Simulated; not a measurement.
# F6ZrS, r2SCAN50: a self-consistent calculation at fixed positions

Program: an electronic-structure code (development build), plane waves with its own PAW datasets. The cell is a known structure type with other elements put in, at an estimated volume. It was generated, and needn't be a real material.

## Input

Lengths are in Å, energies in eV and positions fractional. Keys for the starting density, mixing and convergence are left out.

```yaml
crystal:
  lattice:
    - [0.0, 4.181592, 4.181592]
    - [4.181592, 0.0, 4.181592]
    - [4.181592, 4.181592, 0.0]
  atoms:
    - { symbol: F, position: [0.24575, 0.75425, 0.24575] }
    - { symbol: F, position: [0.24575, 0.75425, 0.75425] }
    - { symbol: F, position: [0.75425, 0.24575, 0.75425] }
    - { symbol: F, position: [0.75425, 0.24575, 0.24575] }
    - { symbol: F, position: [0.24575, 0.24575, 0.75425] }
    - { symbol: F, position: [0.75425, 0.75425, 0.24575] }
    - { symbol: Zr, position: [0.0, 0.0, 0.0] }
    - { symbol: S, position: [0.5, 0.5, 0.5] }
kpoints:
  mp_grid: { grid: [2, 2, 2], shift: [0, 0, 0] }
magnetization:
  spin_polarized: false
scf:
  occupations: { method: fermi_dirac, width: 0.0325 }
hamiltonian:
  pseudopotentials: { kind: paw }
  xc: r2scan50
basis:
  ecutwfc: 500
```

## Result

The hybrid ran on the mesh above. Its free energy and density were then corrected to a 4×4×4 mesh, by adding the change that an r2SCAN run showed between the two meshes.

- Free energy: -9950.7044 eV per cell, -1243.8381 eV per atom (its zero depends on the PAW datasets)
- Valence electrons: 60
- k-points at the start of the run: 3
- Spin: not polarised

Electrons near each atom are the smooth valence density's integral over a sphere (radii in Å: F 0.96, Zr 1.40, S 1.32). The spheres may overlap, only waves up to 11 Å⁻¹ are summed, and the values aren't ionic charges.

| Atom | Electrons |
|---|---|
| F 1 | 6.77 |
| F 2 | 6.77 |
| F 3 | 6.77 |
| F 4 | 6.77 |
| F 5 | 6.77 |
| F 6 | 6.77 |
| Zr 7 | 10.05 |
| S 8 | 4.65 |

Long-wave Fourier components of the smooth valence density, as its integral over the cell times exp(-iG·r), in electrons:

| h k l | d, Å | Re | Im |
|---|---|---|---|
| 0 0 1 | 4.829 | 5.41 | 0.00 |
| 0 1 0 | 4.829 | 5.41 | 0.00 |
| 1 0 0 | 4.829 | 5.41 | 0.00 |
| 1 1 1 | 4.829 | 5.41 | 0.00 |
| 0 1 1 | 4.182 | 23.5 | 0.00 |
| 1 0 1 | 4.182 | 23.5 | 0.00 |
| 1 1 0 | 4.182 | 23.5 | 0.00 |
| 0 1 -1 | 2.957 | -3.14 | 0.00 |
| 1 0 -1 | 2.957 | -3.14 | 0.00 |
| 1 1 2 | 2.957 | -3.14 | 0.00 |
| 1 2 1 | 2.957 | -3.14 | 0.00 |
| 1 -1 0 | 2.957 | -3.14 | 0.00 |
| 2 1 1 | 2.957 | -3.14 | 0.00 |
| 0 1 2 | 2.522 | 2.79 | 0.00 |

This state isn't known to be the ground state.
